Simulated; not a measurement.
# Hg6Si2O7, r2SCAN: a self-consistent calculation at fixed positions

Program: an electronic-structure code (development build), plane waves with its own PAW datasets. The cell is strained, with displaced atoms. It was generated, and needn't be a real material.

## Input

Lengths are in Å, energies in eV and positions fractional. Keys for the starting density, mixing and convergence are left out.

```yaml
crystal:
  lattice:
    - [5.990673, 3.695265, 0.191069]
    - [6.057472, -3.797535, -0.061932]
    - [2.212246, -0.202681, -5.587606]
  atoms:
    - { symbol: Hg, position: [0.137439, 0.099781, 0.950884] }
    - { symbol: Hg, position: [0.882576, 0.876518, 0.054505] }
    - { symbol: Hg, position: [0.354294, 0.867171, 0.415907] }
    - { symbol: Hg, position: [0.126041, 0.641958, 0.575808] }
    - { symbol: Hg, position: [0.636205, 0.126148, 0.584837] }
    - { symbol: Hg, position: [0.878701, 0.362185, 0.428551] }
    - { symbol: Si, position: [0.650902, 0.636804, 0.893977] }
    - { symbol: Si, position: [0.350121, 0.349869, 0.100308] }
    - { symbol: O, position: [0.308648, 0.304767, 0.896714] }
    - { symbol: O, position: [0.69336, 0.699123, 0.117304] }
    - { symbol: O, position: [0.484007, 0.128334, 0.282123] }
    - { symbol: O, position: [0.862506, 0.515972, 0.73411] }
    - { symbol: O, position: [0.509294, 0.860157, 0.732102] }
    - { symbol: O, position: [0.153065, 0.480309, 0.274796] }
    - { symbol: O, position: [0.500554, 0.502705, 0.010901] }
kpoints:
  mp_grid: { grid: [3, 3, 3], shift: [0.5, 0.0, 0.0] }
magnetization:
  spin_polarized: false
scf:
  occupations: { method: fermi_dirac }
  lower_state_search: "off"
hamiltonian:
  pseudopotentials: { kind: paw }
  xc: r2scan
basis:
  ecutwfc: 500
```

## Result

- Free energy: -88226.8190 eV per cell, -5881.7879 eV per atom (its zero depends on the PAW datasets)
- Energy extrapolated to zero smearing: -88226.8184 eV per cell
- Valence electrons: 170
- k-points at the start of the run: 14
- Spin: not polarised

Electrons near each atom are the smooth valence density's integral over a sphere (radii in Å: Hg 1.40, Si 1.40, O 0.95). The spheres may overlap, only waves up to 11 Å⁻¹ are summed, and the values aren't ionic charges.

| Atom | Electrons |
|---|---|
| Hg 1 | 18.50 |
| Hg 2 | 18.53 |
| Hg 3 | 18.55 |
| Hg 4 | 18.55 |
| Hg 5 | 18.50 |
| Hg 6 | 18.49 |
| Si 7 | 7.40 |
| Si 8 | 7.61 |
| O 9 | 5.92 |
| O 10 | 5.78 |
| O 11 | 5.80 |
| O 12 | 5.83 |
| O 13 | 5.82 |
| O 14 | 5.80 |
| O 15 | 5.96 |

Long-wave Fourier components of the smooth valence density, as the integral over the cell of the density times exp(-iG·r), in electrons:

| h k l | d, Å | Re | Im |
|---|---|---|---|
| 1 0 0 | 6.252 | 10.0 | -3.11 |
| 0 1 0 | 6.206 | 12.1 | 2.94 |
| 1 1 0 | 5.625 | -10.2 | -0.01 |
| 0 0 1 | 5.601 | -12.7 | -0.65 |
| 1 1 1 | 4.953 | -11.1 | -0.50 |
| 0 1 1 | 4.806 | 15.5 | 1.51 |
| 1 0 1 | 4.505 | 8.49 | -0.98 |
| 1 0 -1 | 3.903 | 8.19 | -0.35 |
| 1 -1 0 | 3.740 | -22.6 | -3.73 |
| 0 1 -1 | 3.717 | 8.77 | 0.80 |
| 1 2 1 | 3.447 | -6.17 | -2.69 |
| 1 1 -1 | 3.406 | 3.17 | -0.14 |
| 2 1 0 | 3.363 | -5.55 | -1.39 |
| 2 1 1 | 3.345 | -7.89 | 3.34 |

This state isn't known to be the ground state.
